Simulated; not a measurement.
# Y2Te2N2, PBE with spin-orbit coupling: a self-consistent calculation at fixed positions

Program: an electronic-structure code (development build), plane waves with its own PAW datasets. The cell is a known structure type with other elements put in, at an estimated volume. It was generated, and needn't be a real material.

## Input

Lengths are in Å, energies in eV and positions fractional. Keys for the starting density, mixing and convergence are left out.

```yaml
crystal:
  lattice:
    - [4.388444, 0.0, 0.0]
    - [-2.194222, 3.800506, 0.0]
    - [-2.194222, 1.266835, 7.277477]
  atoms:
    - { symbol: "Y", position: [0.2412, 0.7588, 0.7236] }
    - { symbol: "Y", position: [0.7588, 0.2412, 0.2764] }
    - { symbol: Te, position: [0.372, 0.628, 0.116] }
    - { symbol: Te, position: [0.628, 0.372, 0.884] }
    - { symbol: "N", position: [0.117, 0.883, 0.351] }
    - { symbol: "N", position: [0.883, 0.117, 0.649] }
kpoints:
  mp_grid: { grid: [5, 5, 3], shift: [0.0, 0.0, 0.5] }
magnetization:
  noncollinear: true
  spin_orbit: true
scf:
  occupations: { method: methfessel_paxton, width: 0.0611 }
hamiltonian:
  pseudopotentials: { kind: paw_fr }
  xc: pbe
basis:
  ecutwfc: 420
```

## Result

- Free energy: -22430.6003 eV per cell, -3738.4334 eV per atom (its zero depends on the PAW datasets)
- Energy extrapolated to zero smearing: -22430.6003 eV per cell
- Valence electrons: 64
- k-points at the start of the run: 24
- Spin: spinor wavefunctions, with every site's spin moment under 0.01 μB

Electrons near each atom are the smooth valence density's integral over a sphere (radii in Å: Y 1.40, Te 1.40, N 1.02). The spheres may overlap, only waves up to 11 Å⁻¹ are summed, and the values aren't ionic charges.

| Atom | Electrons |
|---|---|
| Y 1 | 9.06 |
| Y 2 | 9.06 |
| Te 3 | 14.38 |
| Te 4 | 14.38 |
| N 5 | 4.50 |
| N 6 | 4.50 |

Long-wave Fourier components of the smooth valence density, as its integral over the cell times exp(-iG·r), in electrons:

| h k l | d, Å | Re | Im |
|---|---|---|---|
| 0 0 1 | 7.277 | 12.7 | 0.00 |
| 0 1 0 | 3.744 | -8.74 | 0.00 |
| 1 -1 -1 | 3.744 | -8.74 | 0.00 |
| 1 0 0 | 3.744 | -8.74 | 0.00 |
| 0 0 2 | 3.639 | -12.0 | 0.00 |
| 0 1 1 | 3.589 | -12.6 | 0.00 |
| 1 0 -1 | 3.589 | -12.6 | 0.00 |
| 1 -1 0 | 3.589 | -12.6 | 0.00 |
| 0 1 -1 | 3.119 | -15.6 | 0.00 |
| 1 0 1 | 3.119 | -15.6 | 0.00 |
| 1 -1 -2 | 3.119 | -15.6 | 0.00 |
| 0 1 2 | 2.867 | 8.47 | 0.00 |
| 1 0 -2 | 2.867 | 8.47 | 0.00 |
| 1 -1 1 | 2.867 | 8.46 | 0.00 |

This state isn't known to be the ground state.
